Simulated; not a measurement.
# Pd2SbTl, r2SCAN: a self-consistent calculation at fixed positions

Program: an electronic-structure code (development build), plane waves with its own PAW datasets. The cell is a known structure type with other elements put in, at an estimated volume. It was generated, and needn't be a real material.

## Input

Lengths are in Å, energies in eV and positions fractional. Keys for the starting density, mixing and convergence are left out.

```yaml
crystal:
  lattice:
    - [1.979887, 3.429263, 0.0]
    - [-1.979887, 3.429263, 0.0]
    - [0.0, -2.286173, 6.951011]
  atoms:
    - { symbol: Pd, position: [0.243, 0.243, 0.729] }
    - { symbol: Pd, position: [0.757, 0.757, 0.271] }
    - { symbol: Sb, position: [0.5, 0.5, 0.5] }
    - { symbol: Tl, position: [0.0, 0.0, 0.0] }
kpoints:
  mp_grid: { grid: [5, 5, 3], shift: [0.0, 0.0, 0.5] }
magnetization:
  spin_polarized: false
scf:
  occupations: { method: fermi_dirac }
  lower_state_search: "off"
hamiltonian:
  pseudopotentials: { kind: paw }
  xc: r2scan
basis:
  ecutwfc: 500
```

## Result

- Free energy: -31929.6490 eV per cell, -7982.4122 eV per atom (its zero depends on the PAW datasets)
- Energy extrapolated to zero smearing: -31929.6203 eV per cell
- Valence electrons: 64
- k-points at the start of the run: 24
- Spin: not polarised

Electrons near each atom are the smooth valence density's integral over a sphere (radii in Å: Pd 1.40, Sb 1.40, Tl 1.40). The spheres may overlap, only waves up to 11 Å⁻¹ are summed, and the values aren't ionic charges.

| Atom | Electrons |
|---|---|
| Pd 1 | 17.23 |
| Pd 2 | 17.23 |
| Sb 3 | 13.04 |
| Tl 4 | 11.25 |

Long-wave Fourier components of the smooth valence density, as its integral over the cell times exp(-iG·r), in electrons:

| h k l | d, Å | Re | Im |
|---|---|---|---|
| 0 0 1 | 6.951 | -6.33 | 0.00 |
| 0 0 2 | 3.475 | -7.19 | 0.00 |
| 1 0 0 | 3.384 | -0.80 | 0.00 |
| 0 1 0 | 3.384 | -0.80 | 0.00 |
| 1 1 -1 | 3.384 | -0.79 | 0.00 |
| 1 0 -1 | 3.258 | -7.82 | 0.00 |
| 0 1 -1 | 3.258 | -7.82 | 0.00 |
| 1 1 0 | 3.258 | -7.82 | 0.00 |
| 0 1 1 | 2.865 | 37.1 | 0.00 |
| 1 0 1 | 2.865 | 37.1 | 0.00 |
| 1 1 -2 | 2.865 | 37.1 | 0.00 |
| 0 1 -2 | 2.649 | 2.69 | 0.00 |
| 1 0 -2 | 2.649 | 2.69 | 0.00 |
| 1 1 1 | 2.649 | 2.68 | 0.00 |

This state isn't known to be the ground state.
